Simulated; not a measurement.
# Fe2Sb2, PBE +U: a self-consistent calculation at fixed positions

Program: an electronic-structure code (development build), plane waves with its own PAW datasets. The cell is a known structure type with other elements put in, at an estimated volume. It was generated, and needn't be a real material.

## Input

Lengths are in Å, energies in eV and positions fractional. Keys for the starting density, mixing and convergence are left out.

```yaml
crystal:
  lattice:
    - [5.55665296, 2.77832648, 2.77832648]
    - [2.77832648, 5.55665296, 2.77832648]
    - [2.77832648, 2.77832648, 5.55665296]
  symmetry: { detect: false, time_reversal: true }
  atoms:
    - { symbol: Fe, position: [0.0, 0.0, 0.0], spin: 5.0 }
    - { symbol: Fe, position: [0.5, 0.5, 0.5], spin: 5.0 }
    - { symbol: Sb, position: [0.25, 0.25, 0.25] }
    - { symbol: Sb, position: [0.75, 0.75, 0.75] }
kpoints:
  mp_grid: { grid: [5, 5, 5], shift: [0.0, 0.0, 0.0] }
magnetization:
  spin_polarized: true
scf:
  occupations: { method: fermi_dirac }
hamiltonian:
  pseudopotentials: { kind: paw }
  xc: pbe
  hubbard:
    projectors: all-electron-ortho-atomic
    sites: [{ species: Fe, l: d, u_eff: 4.61 }]
basis:
  ecutwfc: 420
```

## Result

- Free energy: -21924.3993 eV per cell, -5481.0998 eV per atom (its zero depends on the PAW datasets)
- Energy extrapolated to zero smearing: -21924.3649 eV per cell
- Valence electrons: 62
- k-points at the start of the run: 63
- Spin: collinear
- Total spin moment of the cell: about 6.2 μB

Electrons near each atom are the smooth valence density's integral over a sphere (radii in Å: Fe 1.40, Sb 1.40). The spheres may overlap, only waves up to 11 Å⁻¹ are summed, and the values aren't ionic charges. The spin moments are the program's own, from other spheres that don't overlap.

| Atom | Electrons | Spin moment, μB |
|---|---|---|
| Fe 1 | 15.23 | 3.20 |
| Fe 2 | 15.23 | 3.20 |
| Sb 3 | 13.17 | -0.12 |
| Sb 4 | 13.17 | -0.12 |

Long-wave Fourier components of the smooth valence density, as its integral over the cell times exp(-iG·r), in electrons:

| h k l | d, Å | Re | Im |
|---|---|---|---|
| 0 1 0 | 3.351 | -0.04 | 0.00 |
| 0 0 1 | 3.351 | 0.04 | 0.00 |
| 2 2 2 | 3.208 | 4.83 | 0.00 |
| 0 1 1 | 3.208 | 4.84 | 0.00 |
| 1 0 1 | 3.208 | 4.84 | 0.00 |
| 1 1 0 | 3.208 | 4.84 | 0.00 |
| 1 2 1 | 2.778 | 38.3 | 0.00 |
| 2 1 1 | 2.778 | 38.1 | 0.00 |
| 1 1 2 | 2.778 | 38.3 | 0.00 |
| 2 3 2 | 2.139 | -0.13 | 0.00 |
| 2 2 3 | 2.139 | 0.13 | 0.00 |
| 2 3 3 | 1.965 | 28.0 | 0.00 |
| 3 2 3 | 1.965 | 28.0 | 0.00 |
| 1 -1 0 | 1.965 | 28.0 | 0.00 |

This state isn't known to be the ground state.
